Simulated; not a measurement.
# I4Te4, r2SCAN: a self-consistent calculation at fixed positions

Program: an electronic-structure code (development build), plane waves with its own PAW datasets. The cell is strained, with displaced atoms. It was generated, and needn't be a real material.

## Input

Lengths are in Å, energies in eV and positions fractional. Keys for the starting density, mixing and convergence are left out.

```yaml
crystal:
  lattice:
    - [-0.096595, 4.238773, 0.19434]
    - [7.8186, -2.297042, -0.006828]
    - [-0.451514, 1.687214, -9.402767]
  atoms:
    - { symbol: I, position: [0.67272, 0.151106, 0.808313] }
    - { symbol: I, position: [0.350811, 0.900468, 0.206148] }
    - { symbol: Te, position: [0.941193, 0.708855, 0.827073] }
    - { symbol: Te, position: [0.066861, 0.306016, 0.174718] }
    - { symbol: I, position: [0.086373, 0.797197, 0.555976] }
    - { symbol: I, position: [0.812632, 0.236078, 0.451264] }
    - { symbol: Te, position: [0.329124, 0.418375, 0.813703] }
    - { symbol: Te, position: [0.632201, 0.576832, 0.167439] }
kpoints:
  mp_grid: { grid: [5, 3, 2], shift: [0.0, 0.0, 0.0] }
magnetization:
  spin_polarized: false
scf:
  occupations: { method: fermi_dirac }
  lower_state_search: "off"
hamiltonian:
  pseudopotentials: { kind: paw }
  xc: r2scan
basis:
  ecutwfc: 500
```

## Result

- Free energy: -58091.1923 eV per cell, -7261.3990 eV per atom (its zero depends on the PAW datasets)
- Energy extrapolated to zero smearing: -58091.1750 eV per cell
- Valence electrons: 132
- k-points at the start of the run: 16
- Spin: not polarised

Electrons near each atom are the smooth valence density's integral over a sphere (radii in Å: I 1.40, Te 1.40). The spheres may overlap, only waves up to 11 Å⁻¹ are summed, and the values aren't ionic charges.

| Atom | Electrons |
|---|---|
| I 1 | 15.07 |
| I 2 | 15.02 |
| Te 3 | 13.97 |
| Te 4 | 13.96 |
| I 5 | 15.05 |
| I 6 | 15.03 |
| Te 7 | 13.93 |
| Te 8 | 13.94 |

Long-wave Fourier components of the smooth valence density, as its integral over the cell times exp(-iG·r), in electrons:

| h k l | d, Å | Re | Im |
|---|---|---|---|
| 0 0 1 | 9.464 | 6.75 | 0.91 |
| 0 1 0 | 7.752 | -6.65 | -4.05 |
| 0 1 -1 | 6.173 | -12.2 | 1.47 |
| 0 1 1 | 5.836 | -14.3 | -2.08 |
| 0 0 2 | 4.732 | -29.3 | -0.65 |
| 0 1 -2 | 4.146 | -10.5 | 1.28 |
| 1 -1 0 | 4.096 | -15.6 | -6.21 |
| 1 0 0 | 4.020 | 10.0 | 3.88 |
| 1 -1 1 | 3.970 | 27.3 | 7.80 |
| 0 1 2 | 3.940 | 21.6 | 1.52 |
| 0 2 0 | 3.876 | -27.9 | 6.83 |
| 1 0 1 | 3.855 | -19.6 | 2.05 |
| 0 2 -1 | 3.661 | 3.96 | 2.92 |
| 1 -1 -1 | 3.579 | 3.60 | 3.24 |

This state isn't known to be the ground state.
